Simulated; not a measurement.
# AgAl2Sm, r2SCAN: a self-consistent calculation at fixed positions

Program: an electronic-structure code (development build), plane waves with its own PAW datasets. The cell is a known structure type with other elements put in, then strained and with its atoms displaced. It was generated, and needn't be a real material.

## Input

Lengths are in Å, energies in eV and positions fractional. Keys for the starting density, mixing and convergence are left out.

```yaml
crystal:
  lattice:
    - [-0.014291, 3.61222, 3.577688]
    - [3.602446, 0.014066, 3.549331]
    - [3.621256, 3.602672, -0.004743]
  atoms:
    - { symbol: Ag, position: [0.992036, 0.016445, 0.977819] }
    - { symbol: Al, position: [0.262073, 0.246939, 0.248074] }
    - { symbol: Al, position: [0.745287, 0.752336, 0.75036] }
    - { symbol: Sm, position: [0.506855, 0.484184, 0.494537] }
kpoints:
  mp_grid: { grid: [4, 4, 4], shift: [0.5, 0.5, 0.5] }
magnetization:
  spin_polarized: false
scf:
  occupations: { method: gaussian, width: 0.2899 }
  lower_state_search: standard
hamiltonian:
  pseudopotentials: { kind: paw }
  xc: r2scan
basis:
  ecutwfc: 500
```

## Result

- Free energy: -16938.3624 eV per cell, -4234.5906 eV per atom (its zero depends on the PAW datasets)
- Energy extrapolated to zero smearing: -16938.2621 eV per cell
- Valence electrons: 41
- k-points at the start of the run: 32
- Spin: not polarised

Electrons near each atom are the smooth valence density's integral over a sphere (radii in Å: Ag 1.40, Al 1.40, Sm 1.40). The spheres may overlap, only waves up to 11 Å⁻¹ are summed, and the values aren't ionic charges.

| Atom | Electrons |
|---|---|
| Ag 1 | 17.96 |
| Al 2 | 1.83 |
| Al 3 | 1.83 |
| Sm 4 | 13.74 |

Long-wave Fourier components of the smooth valence density, as its integral over the cell times exp(-iG·r), in electrons:

| h k l | d, Å | Re | Im |
|---|---|---|---|
| 1 0 0 | 4.171 | 3.89 | 1.25 |
| 0 0 1 | 4.156 | 3.93 | 1.73 |
| 1 1 1 | 4.149 | 4.13 | 0.28 |
| 0 1 0 | 4.127 | 4.08 | -2.69 |
| 0 1 1 | 3.619 | 22.4 | 1.87 |
| 1 0 1 | 3.600 | 22.2 | 2.62 |
| 1 1 0 | 3.566 | 22.4 | -0.14 |
| 1 1 2 | 2.554 | 18.2 | 3.37 |
| 1 0 -1 | 2.552 | 18.5 | -1.55 |
| 1 -1 0 | 2.551 | 18.3 | 0.66 |
| 2 1 1 | 2.542 | 18.3 | 1.83 |
| 1 2 1 | 2.528 | 18.1 | 1.15 |
| 0 1 -1 | 2.525 | 17.9 | -2.17 |
| 1 -1 -1 | 2.184 | 3.47 | 1.18 |

This state isn't known to be the ground state.
